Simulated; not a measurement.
# Y2Al2F6, PBE: a self-consistent calculation at fixed positions

Program: an electronic-structure code (development build), plane waves with its own PAW datasets. The cell is a known structure type with other elements put in, then strained and with its atoms displaced. It was generated, and needn't be a real material.

## Input

Lengths are in Å, energies in eV and positions fractional. Keys for the starting density, mixing and convergence are left out.

```yaml
crystal:
  lattice:
    - [1.943173, 3.358802, -0.000164]
    - [-1.896733, 3.33199, -0.042256]
    - [0.120327, -0.070012, 11.114594]
  atoms:
    - { symbol: "Y", position: [0.005012, 0.005915, 0.003107] }
    - { symbol: "Y", position: [0.983, 0.046166, 0.499465] }
    - { symbol: Al, position: [0.364434, 0.315838, 0.252739] }
    - { symbol: Al, position: [0.658328, 0.647852, 0.748183] }
    - { symbol: F, position: [0.962024, 0.006828, 0.257466] }
    - { symbol: F, position: [0.973183, 0.031161, 0.750412] }
    - { symbol: F, position: [0.311708, 0.340004, 0.061356] }
    - { symbol: F, position: [0.641668, 0.664911, 0.563823] }
    - { symbol: F, position: [0.31546, 0.310312, 0.424724] }
    - { symbol: F, position: [0.661559, 0.659015, 0.917524] }
kpoints:
  mp_grid: { grid: [5, 5, 2], shift: [0.5, 0.5, 0.5] }
magnetization:
  spin_polarized: false
scf:
  occupations: { method: fermi_dirac }
  lower_state_search: "off"
hamiltonian:
  pseudopotentials: { kind: paw }
  xc: pbe
basis:
  ecutwfc: 420
```

## Result

- Free energy: -13627.4543 eV per cell, -1362.7454 eV per atom (its zero depends on the PAW datasets)
- Energy extrapolated to zero smearing: -13627.3569 eV per cell
- Valence electrons: 70
- k-points at the start of the run: 25
- Spin: not polarised

Electrons near each atom are the smooth valence density's integral over a sphere (radii in Å: Y 1.40, Al 1.40, F 0.96). The spheres may overlap, only waves up to 11 Å⁻¹ are summed, and the values aren't ionic charges.

| Atom | Electrons |
|---|---|
| Y 1 | 8.91 |
| Y 2 | 8.98 |
| Al 3 | 2.25 |
| Al 4 | 2.32 |
| F 5 | 6.70 |
| F 6 | 6.69 |
| F 7 | 6.77 |
| F 8 | 6.78 |
| F 9 | 6.79 |
| F 10 | 6.78 |

Long-wave Fourier components of the smooth valence density, as its integral over the cell times exp(-iG·r), in electrons:

| h k l | d, Å | Re | Im |
|---|---|---|---|
| 0 0 1 | 11.112 | -0.48 | 0.13 |
| 0 0 2 | 5.556 | 16.3 | 1.91 |
| 0 0 3 | 3.704 | 0.31 | -0.35 |
| 1 0 0 | 3.350 | 10.9 | 1.51 |
| 1 1 0 | 3.345 | 10.6 | -2.40 |
| 0 1 0 | 3.309 | 10.8 | -3.70 |
| 1 0 1 | 3.219 | -8.28 | -1.91 |
| 1 1 -1 | 3.214 | -10.2 | 0.66 |
| 1 0 -1 | 3.196 | 9.20 | 0.03 |
| 0 1 -1 | 3.194 | 7.40 | 2.20 |
| 1 1 1 | 3.192 | 10.2 | 2.76 |
| 0 1 1 | 3.150 | -9.20 | 0.49 |
| 1 0 2 | 2.885 | -6.82 | -2.92 |
| 1 1 -2 | 2.882 | -7.43 | -1.66 |

This state isn't known to be the ground state.
